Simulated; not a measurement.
# NaBr6HAl2, LDA: a self-consistent calculation at fixed positions

Program: an electronic-structure code (development build), plane waves with its own PAW datasets. The cell is a known structure type with other elements put in, at an estimated volume. It was generated, and needn't be a real material.

## Input

Lengths are in Å, energies in eV and positions fractional. Keys for the starting density, mixing and convergence are left out.

```yaml
crystal:
  lattice:
    - [0.0, 5.088021, 5.088021]
    - [5.088021, 0.0, 5.088021]
    - [5.088021, 5.088021, 0.0]
  atoms:
    - { symbol: Na, position: [0.5, 0.5, 0.5] }
    - { symbol: Br, position: [0.7554, 0.2446, 0.2446] }
    - { symbol: Br, position: [0.2446, 0.7554, 0.2446] }
    - { symbol: Br, position: [0.2446, 0.7554, 0.7554] }
    - { symbol: Br, position: [0.7554, 0.2446, 0.7554] }
    - { symbol: Br, position: [0.2446, 0.2446, 0.7554] }
    - { symbol: Br, position: [0.7554, 0.7554, 0.2446] }
    - { symbol: H, position: [0.0, 0.0, 0.0] }
    - { symbol: Al, position: [0.25, 0.25, 0.25] }
    - { symbol: Al, position: [0.75, 0.75, 0.75] }
kpoints:
  mp_grid: { grid: [3, 3, 3], shift: [0.0, 0.0, 0.0] }
magnetization:
  spin_polarized: false
scf:
  occupations: { method: fermi_dirac }
  lower_state_search: "off"
hamiltonian:
  pseudopotentials: { kind: paw }
  xc: lda
basis:
  ecutwfc: 420
```

## Result

- Free energy: -18670.6695 eV per cell, -1867.0670 eV per atom (its zero depends on the PAW datasets)
- Energy extrapolated to zero smearing: -18670.4591 eV per cell
- Valence electrons: 58
- k-points at the start of the run: 4
- Spin: not polarised

Electrons near each atom are the smooth valence density's integral over a sphere (radii in Å: Na 1.40, Br 1.40, H 0.66, Al 1.40). The spheres may overlap, only waves up to 11 Å⁻¹ are summed, and the values aren't ionic charges.

| Atom | Electrons |
|---|---|
| Na 1 | 8.69 |
| Br 2 | 5.93 |
| Br 3 | 5.93 |
| Br 4 | 5.93 |
| Br 5 | 5.93 |
| Br 6 | 5.93 |
| Br 7 | 5.93 |
| H 8 | 0.33 |
| Al 9 | 1.39 |
| Al 10 | 1.39 |

Long-wave Fourier components of the smooth valence density, as its integral over the cell times exp(-iG·r), in electrons:

| h k l | d, Å | Re | Im |
|---|---|---|---|
| 0 0 1 | 5.875 | -6.16 | 0.00 |
| 0 1 0 | 5.875 | -6.16 | 0.00 |
| 1 0 0 | 5.875 | -6.16 | 0.00 |
| 1 1 1 | 5.875 | -6.16 | 0.00 |
| 0 1 1 | 5.088 | 16.0 | 0.00 |
| 1 0 1 | 5.088 | 16.0 | 0.00 |
| 1 1 0 | 5.088 | 16.0 | 0.00 |
| 0 1 -1 | 3.598 | 1.61 | 0.00 |
| 1 0 -1 | 3.598 | 1.61 | 0.00 |
| 1 1 2 | 3.598 | 1.61 | 0.00 |
| 1 -1 0 | 3.598 | 1.61 | 0.00 |
| 1 2 1 | 3.598 | 1.61 | 0.00 |
| 2 1 1 | 3.598 | 1.61 | 0.00 |
| 0 1 2 | 3.068 | -6.43 | 0.00 |

This state isn't known to be the ground state.
